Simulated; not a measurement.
# AgHg2Ti, PBE: a self-consistent calculation at fixed positions

Program: an electronic-structure code (development build), plane waves with its own PAW datasets. The cell is strained, with displaced atoms. It was generated, and needn't be a real material.

## Input

Lengths are in Å, energies in eV and positions fractional. Keys for the starting density, mixing and convergence are left out.

```yaml
crystal:
  lattice:
    - [4.188756, -0.079324, -0.024344]
    - [-0.079324, 4.294312, 0.025808]
    - [-0.023816, 0.025248, 4.205774]
  atoms:
    - { symbol: Ag, position: [0.014825, 0.970755, 0.028832] }
    - { symbol: Hg, position: [0.977871, 0.514003, 0.52247] }
    - { symbol: Hg, position: [0.473693, 0.996257, 0.500086] }
    - { symbol: Ti, position: [0.482406, 0.478412, 0.984064] }
kpoints:
  mp_grid: { grid: [4, 4, 4], shift: [0.0, 0.0, 0.0] }
magnetization:
  spin_polarized: false
scf:
  occupations: { method: gaussian, width: 0.028 }
  lower_state_search: "off"
hamiltonian:
  pseudopotentials: { kind: paw }
  xc: pbe
basis:
  ecutwfc: 420
```

## Result

- Free energy: -37716.4080 eV per cell, -9429.1020 eV per atom (its zero depends on the PAW datasets)
- Energy extrapolated to zero smearing: -37716.4059 eV per cell
- Valence electrons: 71
- k-points at the start of the run: 36
- Spin: not polarised

Electrons near each atom are the smooth valence density's integral over a sphere (radii in Å: Ag 1.40, Hg 1.40, Ti 1.40). The spheres may overlap, only waves up to 11 Å⁻¹ are summed, and the values aren't ionic charges.

| Atom | Electrons |
|---|---|
| Ag 1 | 18.15 |
| Hg 2 | 18.73 |
| Hg 3 | 18.72 |
| Ti 4 | 10.65 |

Long-wave Fourier components of the smooth valence density, as its integral over the cell times exp(-iG·r), in electrons:

| h k l | d, Å | Re | Im |
|---|---|---|---|
| 0 1 0 | 4.292 | 6.14 | 3.31 |
| 0 0 1 | 4.205 | -6.90 | 0.36 |
| 1 0 0 | 4.186 | 6.27 | -2.82 |
| 1 -1 0 | 3.054 | -5.29 | -8.34 |
| 0 1 1 | 3.021 | 5.31 | -4.80 |
| 0 1 -1 | 2.986 | 4.56 | 4.63 |
| 1 0 -1 | 2.984 | 5.67 | -0.37 |
| 1 0 1 | 2.950 | 4.89 | -2.85 |
| 1 1 0 | 2.942 | -5.06 | -0.07 |
| 1 -1 -1 | 2.491 | 36.8 | 3.42 |
| 1 -1 1 | 2.452 | 35.8 | -1.93 |
| 1 1 1 | 2.411 | 35.7 | 2.04 |
| 1 1 -1 | 2.411 | 35.5 | 7.46 |
| 0 2 0 | 2.146 | 30.7 | 3.61 |

This state isn't known to be the ground state.
